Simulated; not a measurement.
# H2Au2Ca2, a composed functional: a self-consistent calculation at fixed positions

Program: an electronic-structure code (development build), plane waves with its own PAW datasets. The cell is a known structure type with other elements put in, then strained and with its atoms displaced. It was generated, and needn't be a real material.

## Input

Lengths are in Å, energies in eV and positions fractional. Keys for the starting density, mixing and convergence are left out.

```yaml
crystal:
  lattice:
    - [3.925046, -0.003037, 0.007439]
    - [-1.965153, 3.400238, 9.0e-05]
    - [0.013791, 0.008154, 7.279707]
  atoms:
    - { symbol: H, position: [0.364683, 0.670926, 0.742896] }
    - { symbol: H, position: [0.653733, 0.335126, 0.240437] }
    - { symbol: Au, position: [0.334096, 0.646238, 0.246885] }
    - { symbol: Au, position: [0.665827, 0.309534, 0.732937] }
    - { symbol: Ca, position: [0.983234, 0.005351, 0.993509] }
    - { symbol: Ca, position: [0.006803, 0.999521, 0.502149] }
kpoints:
  mp_grid: { grid: [3, 3, 2], shift: [0, 0, 0] }
magnetization:
  spin_polarized: false
scf:
  occupations: { method: fermi_dirac, width: 0.072 }
hamiltonian:
  pseudopotentials: { kind: paw }
  xc:
    exchange: pbe
    correlation: pbe
    exx: [{ coeff: 0.398, omega: 1.17 }, { coeff: 0.115 }]
basis:
  ecutwfc: 420
```

## Result

The hybrid ran on the mesh above. Its free energy and density were then corrected to a 5×5×3 mesh, by adding the change that a PBE run showed between the two meshes.

- Free energy: -29972.2744 eV per cell, -4995.3791 eV per atom (its zero depends on the PAW datasets)
- Valence electrons: 60
- k-points at the start of the run: 10
- Spin: not polarised

Electrons near each atom are the smooth valence density's integral over a sphere (radii in Å: H 0.66, Au 1.40, Ca 1.40). The spheres may overlap, only waves up to 11 Å⁻¹ are summed, and the values aren't ionic charges.

| Atom | Electrons |
|---|---|
| H 1 | 0.53 |
| H 2 | 0.53 |
| Au 3 | 17.98 |
| Au 4 | 18.02 |
| Ca 5 | 8.52 |
| Ca 6 | 8.60 |

Long-wave Fourier components of the smooth valence density, as its integral over the cell times exp(-iG·r), in electrons:

| h k l | d, Å | Re | Im |
|---|---|---|---|
| 0 0 1 | 7.280 | -1.53 | 0.37 |
| 0 0 2 | 3.640 | -15.4 | -3.26 |
| 1 -1 0 | 3.401 | -1.30 | 2.41 |
| 0 1 0 | 3.399 | -1.03 | -1.94 |
| 1 0 0 | 3.397 | -1.70 | 0.44 |
| 1 -1 1 | 3.084 | 19.9 | -0.26 |
| 1 0 1 | 3.083 | -19.2 | -0.14 |
| 0 1 1 | 3.082 | 19.8 | 4.39 |
| 1 -1 -1 | 3.079 | -18.6 | 4.71 |
| 0 1 -1 | 3.077 | -19.2 | -2.14 |
| 1 0 -1 | 3.073 | 20.1 | -0.70 |
| 1 0 2 | 2.489 | 21.1 | 1.99 |
| 1 -1 2 | 2.488 | 17.9 | 0.61 |
| 0 1 2 | 2.487 | 17.6 | 2.24 |

This state isn't known to be the ground state.
